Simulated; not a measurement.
# Ni2As4, PBE0: a self-consistent calculation at fixed positions

Program: an electronic-structure code (development build), plane waves with its own PAW datasets. The cell matches entry 9012572 of the Crystallography Open Database, at 1.028 times its volume per atom.

## Input

Lengths are in Å, energies in eV and positions fractional. Keys for the starting density, mixing and convergence are left out.

```yaml
crystal:
  lattice:
    - [4.80189148, 0.0, 0.0]
    - [0.0, 5.84849251, 0.0]
    - [0.0, 0.0, 3.57737535]
  atoms:
    - { symbol: Ni, position: [0.0, 0.0, 0.0], spin: 2.0 }
    - { symbol: Ni, position: [0.5, 0.5, 0.5], spin: 2.0 }
    - { symbol: As, position: [0.2017, 0.3691, 0.0] }
    - { symbol: As, position: [0.7983, 0.6309, 0.0] }
    - { symbol: As, position: [0.7017, 0.1309, 0.5] }
    - { symbol: As, position: [0.2983, 0.8691, 0.5] }
kpoints:
  mp_grid: { grid: [4, 3, 5], shift: [0, 0, 0] }
magnetization:
  spin_polarized: true
scf:
  occupations: { method: fermi_dirac, width: 0.1412 }
hamiltonian:
  pseudopotentials: { kind: paw }
  xc: pbe0
basis:
  ecutwfc: 420
```

## Result

- Free energy: -31106.1682 eV per cell, -5184.3614 eV per atom (its zero depends on the PAW datasets)
- Energy extrapolated to zero smearing: -31106.1546 eV per cell
- Valence electrons: 96
- k-points at the start of the run: 18
- Spin: collinear
- Total spin moment of the cell: about 0.4 μB

Electrons near each atom are the smooth valence density's integral over a sphere (radii in Å: Ni 1.38, As 1.40). The spheres may overlap, only waves up to 11 Å⁻¹ are summed, and the values aren't ionic charges. The spin moments are the program's own, from other spheres that don't overlap.

| Atom | Electrons | Spin moment, μB |
|---|---|---|
| Ni 1 | 18.05 | 0.43 |
| Ni 2 | 18.05 | 0.43 |
| As 3 | 14.10 | -0.04 |
| As 4 | 14.10 | -0.04 |
| As 5 | 14.10 | -0.04 |
| As 6 | 14.10 | -0.04 |

Long-wave Fourier components of the smooth valence density, as its integral over the cell times exp(-iG·r), in electrons:

| h k l | d, Å | Re | Im |
|---|---|---|---|
| 1 1 0 | 3.711 | 20.6 | 0.00 |
| 1 -1 0 | 3.711 | 20.6 | 0.00 |
| 0 1 1 | 3.052 | -0.04 | 0.00 |
| 0 1 -1 | 3.052 | -0.04 | 0.00 |
| 0 2 0 | 2.924 | 24.1 | 0.00 |
| 1 0 1 | 2.869 | 38.3 | 0.00 |
| 1 0 -1 | 2.869 | 38.3 | 0.00 |
| 1 1 1 | 2.576 | -25.1 | 0.00 |
| 1 1 -1 | 2.576 | -25.1 | 0.00 |
| 1 -1 1 | 2.576 | 25.1 | 0.00 |
| 1 -1 -1 | 2.576 | 25.1 | 0.00 |
| 1 2 0 | 2.498 | 33.3 | 0.00 |
| 1 -2 0 | 2.498 | -33.3 | 0.00 |
| 2 0 0 | 2.401 | -3.89 | 0.00 |

This state isn't known to be the ground state.
